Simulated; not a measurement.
# Be4, a composed functional: a self-consistent calculation at fixed positions

Program: an electronic-structure code (development build), plane waves with its own PAW datasets. The cell is strained, with displaced atoms. It was generated, and needn't be a real material.

## Input

Lengths are in Å, energies in eV and positions fractional. Keys for the starting density, mixing and convergence are left out.

```yaml
crystal:
  lattice:
    - [3.500944, 1.979322, -0.013806]
    - [-1.192494, 2.02351, -0.030005]
    - [2.359341, -0.068802, 3.639024]
  atoms:
    - { symbol: Be, position: [0.021087, 0.594414, 0.23678] }
    - { symbol: Be, position: [0.51559, 0.13632, 0.245014] }
    - { symbol: Be, position: [0.396594, 0.871688, 0.82931] }
    - { symbol: Be, position: [0.931011, 0.300689, 0.80464] }
kpoints:
  mp_grid: { grid: [3, 5, 3], shift: [0, 0, 0] }
magnetization:
  spin_polarized: false
scf:
  occupations: { method: fermi_dirac, width: 0.1176 }
hamiltonian:
  pseudopotentials: { kind: paw }
  xc:
    exchange: pbe
    correlation: pbe
    exx: [{ coeff: 0.382, omega: 0.464 }, { coeff: 0.115 }]
basis:
  ecutwfc: 420
```

## Result

The hybrid ran on the mesh above. Its free energy and density were then corrected to a 5×8×5 mesh, by adding the change that a PBE run showed between the two meshes.

- Free energy: -370.8248 eV per cell, -92.7062 eV per atom (its zero depends on the PAW datasets)
- Valence electrons: 8
- k-points at the start of the run: 23
- Spin: not polarised

Electrons near each atom are the smooth valence density's integral over a sphere (radii in Å: Be 1.31). The spheres may overlap, only waves up to 11 Å⁻¹ are summed, and the values aren't ionic charges.

| Atom | Electrons |
|---|---|
| Be 1 | 2.35 |
| Be 2 | 2.26 |
| Be 3 | 2.34 |
| Be 4 | 2.28 |

Long-wave Fourier components of the smooth valence density, as its integral over the cell times exp(-iG·r), in electrons:

| h k l | d, Å | Re | Im |
|---|---|---|---|
| 0 0 1 | 3.630 | 0.96 | -0.18 |
| 1 0 0 | 3.528 | 0.11 | -0.21 |
| 1 0 1 | 3.507 | 0.08 | -0.01 |
| 0 1 -1 | 2.251 | 0.02 | -0.12 |
| 0 1 0 | 2.217 | 0.03 | -0.10 |
| 1 0 -1 | 2.080 | 0.00 | -0.06 |
| 1 -1 1 | 2.044 | -0.28 | 0.04 |
| 1 1 0 | 2.012 | -0.13 | -0.05 |
| 2 0 1 | 2.010 | -0.15 | -0.04 |
| 0 0 2 | 1.815 | 0.19 | -0.07 |
| 1 -1 2 | 1.795 | -0.22 | 0.07 |
| 1 1 -1 | 1.779 | 0.15 | 0.09 |
| 1 -1 0 | 1.767 | 0.12 | 0.01 |
| 2 0 0 | 1.764 | -0.21 | -0.10 |

This state isn't known to be the ground state.
